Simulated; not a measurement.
# O10RbNb3Sr2, BLYP: a self-consistent calculation at fixed positions

Program: an electronic-structure code (development build), plane waves with its own PAW datasets. The cell is strained, with displaced atoms. It was generated, and needn't be a real material.

## Input

Lengths are in Å, energies in eV and positions fractional. Keys for the starting density, mixing and convergence are left out.

```yaml
crystal:
  lattice:
    - [3.92055387, 0.01257194, 0.01033185]
    - [0.01257194, 3.90366036, 0.03397767]
    - [0.040514, 0.13323568, 15.56455292]
  atoms:
    - { symbol: O, position: [0.00548961, 0.48455114, 0.26829892] }
    - { symbol: O, position: [0.48786741, 0.98940058, 0.26663081] }
    - { symbol: O, position: [0.994016, 0.49641268, 0.73395179] }
    - { symbol: O, position: [0.50413622, 0.98826918, 0.73598012] }
    - { symbol: O, position: [0.99702944, 0.01783727, 0.40525716] }
    - { symbol: O, position: [0.99819579, 0.99425626, 0.60403653] }
    - { symbol: Rb, position: [0.50832776, 0.49838367, 0.49629902] }
    - { symbol: O, position: [0.988298, 0.51090516, 0.00234731] }
    - { symbol: O, position: [0.50222539, 0.00300315, 0.00778269] }
    - { symbol: Nb, position: [0.00368964, 0.00759671, 0.99595645] }
    - { symbol: Nb, position: [0.99368003, 0.99790154, 0.29053882] }
    - { symbol: Nb, position: [0.99966714, 0.00750665, 0.71367814] }
    - { symbol: Sr, position: [0.49731087, 0.52492812, 0.14472951] }
    - { symbol: Sr, position: [0.50097912, 0.51170213, 0.85046691] }
    - { symbol: O, position: [0.98897309, 0.01535236, 0.13115602] }
    - { symbol: O, position: [0.00259385, 0.99542795, 0.87183047] }
kpoints:
  mp_grid: { grid: [5, 5, 2], shift: [0.5, 0.0, 0.0] }
magnetization:
  spin_polarized: false
scf:
  occupations: { method: fermi_dirac }
  lower_state_search: "off"
hamiltonian:
  pseudopotentials: { kind: paw }
  xc: blyp
basis:
  ecutwfc: 420
```

## Result

- Free energy: -29803.4137 eV per cell, -1862.7134 eV per atom (its zero depends on the PAW datasets)
- Energy extrapolated to zero smearing: -29803.4130 eV per cell
- Valence electrons: 128
- k-points at the start of the run: 26
- Spin: not polarised

Electrons near each atom are the smooth valence density's integral over a sphere (radii in Å: O 0.95, Rb 1.40, Nb 1.40, Sr 1.40). The spheres may overlap, only waves up to 11 Å⁻¹ are summed, and the values aren't ionic charges.

| Atom | Electrons |
|---|---|
| O 1 | 5.80 |
| O 2 | 5.79 |
| O 3 | 5.82 |
| O 4 | 5.81 |
| O 5 | 5.71 |
| O 6 | 5.78 |
| Rb 7 | 7.43 |
| O 8 | 5.82 |
| O 9 | 5.81 |
| Nb 10 | 12.15 |
| Nb 11 | 12.19 |
| Nb 12 | 12.49 |
| Sr 13 | 8.02 |
| Sr 14 | 8.05 |
| O 15 | 5.67 |
| O 16 | 5.74 |

Long-wave Fourier components of the smooth valence density, as its integral over the cell times exp(-iG·r), in electrons:

| h k l | d, Å | Re | Im |
|---|---|---|---|
| 0 0 1 | 15.563 | 17.4 | 0.16 |
| 0 0 2 | 7.781 | -14.0 | 0.69 |
| 0 0 3 | 5.188 | 15.2 | -2.20 |
| 1 0 0 | 3.921 | 28.3 | 1.02 |
| 0 1 0 | 3.903 | 28.3 | 0.25 |
| 0 0 4 | 3.891 | 23.6 | -0.26 |
| 1 0 1 | 3.806 | 0.78 | 0.57 |
| 0 1 1 | 3.801 | 0.99 | 1.12 |
| 1 0 -1 | 3.797 | 1.47 | -0.69 |
| 0 1 -1 | 3.771 | 1.91 | 0.68 |
| 0 1 2 | 3.513 | -4.96 | -0.41 |
| 1 0 2 | 3.509 | -4.89 | 1.26 |
| 1 0 -2 | 3.494 | -5.53 | -0.26 |
| 0 1 -2 | 3.465 | -5.72 | -0.54 |

This state isn't known to be the ground state.
